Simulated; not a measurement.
# Ca, a composed functional: a self-consistent calculation at fixed positions

Program: an electronic-structure code (development build), plane waves with its own PAW datasets. The system is an isolated atom, molecule or cluster in a periodic box.

## Input

Lengths are in Å, energies in eV and positions fractional. Keys for the starting density, mixing and convergence are left out.

```yaml
crystal:
  lattice:
    - [9.018349, 0.0, 0.0]
    - [0.0, 8.93762, 0.0]
    - [0.0, 0.0, 11.440755]
  atoms:
    - { symbol: Ca, position: [0.066634, 0.371881, 0.255266] }
kpoints:
  mp_grid: { grid: [1, 1, 1], shift: [0.0, 0.0, 0.0] }
magnetization:
  spin_polarized: false
scf:
  occupations: { method: fermi_dirac }
  lower_state_search: "off"
hamiltonian:
  pseudopotentials: { kind: paw }
  xc: { exchange: r2scan, correlation: pbe }
basis:
  ecutwfc: 500
```

## Result

- Free energy: -1819.5462 eV per cell, -1819.5462 eV per atom (its zero depends on the PAW datasets)
- Energy extrapolated to zero smearing: -1819.5461 eV per cell
- Valence electrons: 10
- k-points at the start of the run: 1
- Spin: not polarised

Electrons near each atom are the smooth valence density's integral over a sphere (radii in Å: Ca 1.40). The spheres may overlap, only waves up to 11 Å⁻¹ are summed, and the values aren't ionic charges.

| Atom | Electrons |
|---|---|
| Ca 1 | 8.16 |

Long-wave Fourier components of the smooth valence density, as its integral over the cell times exp(-iG·r), in electrons:

| h k l | d, Å | Re | Im |
|---|---|---|---|
| 0 0 1 | 11.441 | -0.31 | -9.32 |
| 1 0 0 | 9.018 | 8.16 | -3.63 |
| 0 1 0 | 8.938 | -6.18 | -6.43 |
| 1 0 1 | 7.082 | -3.68 | -7.59 |
| 1 0 -1 | 7.082 | 3.17 | 7.81 |
| 0 1 1 | 7.043 | -5.87 | 6.03 |
| 0 1 -1 | 7.043 | 6.26 | -5.63 |
| 1 1 0 | 6.348 | -7.53 | -3.06 |
| 1 -1 0 | 6.348 | -2.77 | 7.65 |
| 0 0 2 | 5.720 | -7.87 | 0.52 |
| 1 1 1 | 5.551 | -2.68 | 7.27 |
| 1 1 -1 | 5.551 | 3.16 | -7.08 |
| 1 -1 1 | 5.551 | 7.37 | 2.40 |
| 1 -1 -1 | 5.551 | -7.20 | -2.88 |

This state isn't known to be the ground state.
